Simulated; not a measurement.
# S2Ir2, a composed functional: a self-consistent calculation at fixed positions

Program: an electronic-structure code (development build), plane waves with its own PAW datasets. The cell is a known structure type with other elements put in, at an estimated volume. It was generated, and needn't be a real material.

## Input

Lengths are in Å, energies in eV and positions fractional. Keys for the starting density, mixing and convergence are left out.

```yaml
crystal:
  lattice:
    - [3.594392, 0.0, 0.0]
    - [1.797191, 3.112838, 0.0]
    - [0.0, 0.0, 5.259507]
  atoms:
    - { symbol: S, position: [0.66666, 0.66667, 0.25] }
    - { symbol: S, position: [0.33334, 0.33333, 0.75] }
    - { symbol: Ir, position: [0.0, 0.0, 0.0], spin: 1.0 }
    - { symbol: Ir, position: [0.0, 0.0, 0.5], spin: 1.0 }
kpoints:
  mp_grid: { grid: [6, 6, 4], shift: [0, 0, 0] }
magnetization:
  spin_polarized: true
scf:
  occupations: { method: fermi_dirac }
hamiltonian:
  pseudopotentials: { kind: paw }
  xc:
    exchange: pbe
    correlation: pbe
    exx: { coeff: 0.241, omega: 0.126 }
basis:
  ecutwfc: 420
```

## Result

- Free energy: -25677.9738 eV per cell, -6419.4934 eV per atom (its zero depends on the PAW datasets)
- Energy extrapolated to zero smearing: -25677.9482 eV per cell
- Valence electrons: 46
- k-points at the start of the run: 21
- Spin: collinear, with every site's spin moment under 0.01 μB

Electrons near each atom are the smooth valence density's integral over a sphere (radii in Å: S 1.32, Ir 1.40). The spheres may overlap, only waves up to 11 Å⁻¹ are summed, and the values aren't ionic charges.

| Atom | Electrons |
|---|---|
| S 1 | 5.69 |
| S 2 | 5.69 |
| Ir 3 | 16.30 |
| Ir 4 | 16.30 |

Long-wave Fourier components of the smooth valence density, as its integral over the cell times exp(-iG·r), in electrons:

| h k l | d, Å | Re | Im |
|---|---|---|---|
| 0 1 0 | 3.113 | 17.9 | 0.00 |
| 1 0 0 | 3.113 | 17.9 | 0.00 |
| 1 1 0 | 3.113 | 17.9 | 0.00 |
| 0 1 1 | 2.679 | 3.52 | 0.00 |
| 0 1 -1 | 2.679 | -3.52 | 0.00 |
| 1 0 1 | 2.679 | 3.52 | 0.00 |
| 1 0 -1 | 2.679 | -3.52 | 0.00 |
| 1 1 1 | 2.679 | -3.52 | 0.00 |
| 1 1 -1 | 2.679 | 3.52 | 0.00 |
| 0 0 2 | 2.630 | 13.6 | 0.00 |
| 0 1 2 | 2.009 | 12.3 | 0.00 |
| 0 1 -2 | 2.009 | 12.3 | 0.00 |
| 1 0 2 | 2.009 | 12.3 | 0.00 |
| 1 0 -2 | 2.009 | 12.3 | 0.00 |

This state isn't known to be the ground state.
